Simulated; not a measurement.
# N8, a composed functional: a self-consistent calculation at fixed positions

Program: an electronic-structure code (development build), plane waves with its own PAW datasets. The cell is strained, with displaced atoms. It was generated, and needn't be a real material.

## Input

Lengths are in Å, energies in eV and positions fractional. Keys for the starting density, mixing and convergence are left out.

```yaml
crystal:
  lattice:
    - [5.4566306, -0.06433024, 0.00546139]
    - [-0.06433024, 5.63331705, -0.00086586]
    - [0.00546139, -0.00086586, 5.60758528]
  atoms:
    - { symbol: "N", position: [0.06115859, 0.04870223, 0.04483855] }
    - { symbol: "N", position: [0.4462666, 0.94210077, 0.57393256] }
    - { symbol: "N", position: [0.55318103, 0.44293882, 0.93245239] }
    - { symbol: "N", position: [0.95016922, 0.54886659, 0.44576602] }
    - { symbol: "N", position: [0.94145579, 0.94513964, 0.95726611] }
    - { symbol: "N", position: [0.56054693, 0.03607006, 0.4604416] }
    - { symbol: "N", position: [0.46015498, 0.55695187, 0.05016206] }
    - { symbol: "N", position: [0.05684927, 0.43337091, 0.54640952] }
kpoints:
  mp_grid: { grid: [2, 2, 2], shift: [0, 0, 0] }
magnetization:
  spin_polarized: false
scf:
  occupations: { method: gaussian, width: 0.133 }
hamiltonian:
  pseudopotentials: { kind: paw }
  xc: { exchange: pbesol, correlation: pbesol, exx: { coeff: 0.203 } }
total_charge: -1
basis:
  ecutwfc: 420
```

## Result

The hybrid ran on the mesh above. Its free energy and density were then corrected to a 4×3×3 mesh, by adding the change that a PBEsol run showed between the two meshes.

- Free energy: -3033.1209 eV per cell, -379.1401 eV per atom (its zero depends on the PAW datasets)
- Valence electrons: 41
- k-points at the start of the run: 8
- Spin: not polarised

Electrons near each atom are the smooth valence density's integral over a sphere (radii in Å: N 1.02). The spheres may overlap, only waves up to 11 Å⁻¹ are summed, and the values aren't ionic charges.

| Atom | Electrons |
|---|---|
| N 1 | 5.99 |
| N 2 | 5.86 |
| N 3 | 5.75 |
| N 4 | 5.79 |
| N 5 | 5.99 |
| N 6 | 5.86 |
| N 7 | 5.75 |
| N 8 | 5.79 |

Long-wave Fourier components of the smooth valence density, as its integral over the cell times exp(-iG·r), in electrons:

| h k l | d, Å | Re | Im |
|---|---|---|---|
| 0 1 0 | 5.632 | 0.17 | 0.27 |
| 0 0 1 | 5.608 | 0.09 | 1.08 |
| 1 0 0 | 5.455 | -0.22 | 0.28 |
| 0 1 -1 | 3.974 | -0.06 | -0.26 |
| 0 1 1 | 3.973 | 0.67 | 0.71 |
| 1 -1 0 | 3.965 | 0.30 | 0.69 |
| 1 0 1 | 3.914 | -0.08 | -1.21 |
| 1 0 -1 | 3.906 | -0.34 | 1.42 |
| 1 1 0 | 3.874 | -0.26 | -0.81 |
| 1 -1 1 | 3.240 | 23.2 | -1.64 |
| 1 -1 -1 | 3.235 | 22.9 | -1.01 |
| 1 1 1 | 3.189 | 23.0 | 0.08 |
| 1 1 -1 | 3.186 | 22.6 | 0.06 |
| 0 2 0 | 2.816 | 19.1 | 1.40 |

This state isn't known to be the ground state.
